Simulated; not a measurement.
# YbGe2Al2, r2SCAN: a self-consistent calculation at fixed positions

Program: an electronic-structure code (development build), plane waves with its own PAW datasets. The cell is a known structure type with other elements put in, then strained and with its atoms displaced. It was generated, and needn't be a real material.

## Input

Lengths are in Å, energies in eV and positions fractional. Keys for the starting density, mixing and convergence are left out.

```yaml
crystal:
  lattice:
    - [2.179577, 3.758809, 0.016637]
    - [-2.035522, 3.675638, 0.016072]
    - [0.000956, 0.031944, 7.131621]
  atoms:
    - { symbol: Yb, position: [0.025709, 0.022862, 0.008805] }
    - { symbol: Ge, position: [0.37656, 0.261811, 0.258292] }
    - { symbol: Ge, position: [0.713156, 0.668243, 0.744572] }
    - { symbol: Al, position: [0.305314, 0.353178, 0.619374] }
    - { symbol: Al, position: [0.685708, 0.631574, 0.383509] }
kpoints:
  mp_grid: { grid: [5, 5, 3], shift: [0.5, 0.5, 0.5] }
magnetization:
  spin_polarized: false
scf:
  occupations: { method: fermi_dirac }
  lower_state_search: standard
hamiltonian:
  pseudopotentials: { kind: paw }
  xc: r2scan
basis:
  ecutwfc: 500
```

## Result

- Free energy: -23494.4482 eV per cell, -4698.8896 eV per atom (its zero depends on the PAW datasets)
- Energy extrapolated to zero smearing: -23494.4046 eV per cell
- Valence electrons: 58
- k-points at the start of the run: 38
- Spin: not polarised

Electrons near each atom are the smooth valence density's integral over a sphere (radii in Å: Yb 1.40, Ge 1.40, Al 1.40). The spheres may overlap, only waves up to 11 Å⁻¹ are summed, and the values aren't ionic charges.

| Atom | Electrons |
|---|---|
| Yb 1 | 22.01 |
| Ge 2 | 13.20 |
| Ge 3 | 13.19 |
| Al 4 | 2.05 |
| Al 5 | 2.06 |

Long-wave Fourier components of the smooth valence density, as its integral over the cell times exp(-iG·r), in electrons:

| h k l | d, Å | Re | Im |
|---|---|---|---|
| 0 0 1 | 7.131 | 17.6 | -1.17 |
| 1 0 0 | 3.728 | 7.12 | 0.03 |
| 1 1 0 | 3.715 | 1.50 | -4.66 |
| 0 1 0 | 3.605 | 10.7 | -4.04 |
| 0 0 2 | 3.566 | -3.28 | -1.62 |
| 1 0 1 | 3.310 | 1.40 | 1.30 |
| 1 1 1 | 3.307 | 31.3 | -7.25 |
| 1 0 -1 | 3.298 | 34.4 | -6.82 |
| 1 1 -1 | 3.283 | 3.87 | -3.44 |
| 0 1 1 | 3.223 | -0.74 | -7.39 |
| 0 1 -1 | 3.212 | 36.1 | 2.93 |
| 1 1 2 | 2.584 | 25.0 | -6.87 |
| 1 0 2 | 2.583 | 23.6 | -7.01 |
| 1 0 -2 | 2.571 | 22.2 | -2.60 |

This state isn't known to be the ground state.
